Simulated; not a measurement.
# PuO2, PBE +U with spin-orbit coupling: a self-consistent calculation at fixed positions

Program: an electronic-structure code (development build), plane waves with its own PAW datasets. The cell is a known structure type with other elements put in, at an estimated volume, with no exact symmetry. It was generated, and needn't be a real material.

## Input

Lengths are in Å, energies in eV and positions fractional. Keys for the starting density, mixing and convergence are left out.

```yaml
crystal:
  lattice:
    - [0.0, 2.73208307, 2.73208307]
    - [2.73208307, 0.0, 2.73208307]
    - [2.73208307, 2.73208307, 0.0]
  atoms:
    - { symbol: Pu, position: [0.993167489, 0.985720059, 0.033292856] }
    - { symbol: O, position: [0.259683857, 0.239819349, 0.236247829] }
    - { symbol: O, position: [0.773466859, 0.751693175, 0.721000347] }
kpoints:
  mp_grid: { grid: [6, 6, 6], shift: [0.0, 0.0, 0.0] }
magnetization:
  noncollinear: true
  spin_orbit: true
scf:
  occupations: { method: fermi_dirac, width: 0.0385 }
hamiltonian:
  pseudopotentials: { kind: paw_fr }
  xc: pbe
  hubbard:
    projectors: all-electron-ortho-atomic
    sites: [{ species: Pu, l: f, u_eff: 7.44 }]
basis:
  ecutwfc: 420
```

## Result

- Free energy: -16305.0851 eV per cell, -5435.0284 eV per atom (its zero depends on the PAW datasets)
- Energy extrapolated to zero smearing: -16305.0851 eV per cell
- Valence electrons: 28
- k-points at the start of the run: 112
- Spin: spinor wavefunctions, with every site's spin moment under 0.01 μB

Electrons near each atom are the smooth valence density's integral over a sphere (radii in Å: Pu 1.40, O 0.95). The spheres may overlap, only waves up to 11 Å⁻¹ are summed, and the values aren't ionic charges.

| Atom | Electrons |
|---|---|
| Pu 1 | 13.06 |
| O 2 | 5.75 |
| O 3 | 5.76 |

Eigenvalues of the Hubbard occupation matrices (spin and orbital together):

- Pu 1 5f: 0.03 0.03 0.03 0.03 0.04 0.04 0.04 0.04 0.14 0.14 0.99 0.99 0.99 0.99

Long-wave Fourier components of the smooth valence density, as the integral over the cell of the density times exp(-iG·r), in electrons:

| h k l | d, Å | Re | Im |
|---|---|---|---|
| 0 1 0 | 3.155 | 8.08 | 0.70 |
| 1 0 0 | 3.155 | 8.16 | 0.28 |
| 1 1 1 | 3.155 | 7.43 | -0.60 |
| 0 0 1 | 3.155 | 7.14 | -1.65 |
| 0 1 1 | 2.732 | -2.12 | -2.15 |
| 1 0 1 | 2.732 | -2.27 | -1.33 |
| 1 1 0 | 2.732 | -2.19 | 1.52 |
| 1 1 2 | 1.932 | 8.65 | 0.24 |
| 1 -1 0 | 1.932 | 8.82 | -0.90 |
| 0 1 -1 | 1.932 | 8.69 | 0.28 |
| 1 0 -1 | 1.932 | 8.60 | -0.60 |
| 1 2 1 | 1.932 | 8.84 | 0.53 |
| 2 1 1 | 1.932 | 8.85 | -0.38 |
| 1 -1 1 | 1.647 | 1.52 | -0.44 |

A later search on this cell and these settings reached a state 415 meV per atom lower, so the state above isn't the ground state. An open f shell has many self-consistent states, and a run often ends in a higher one.
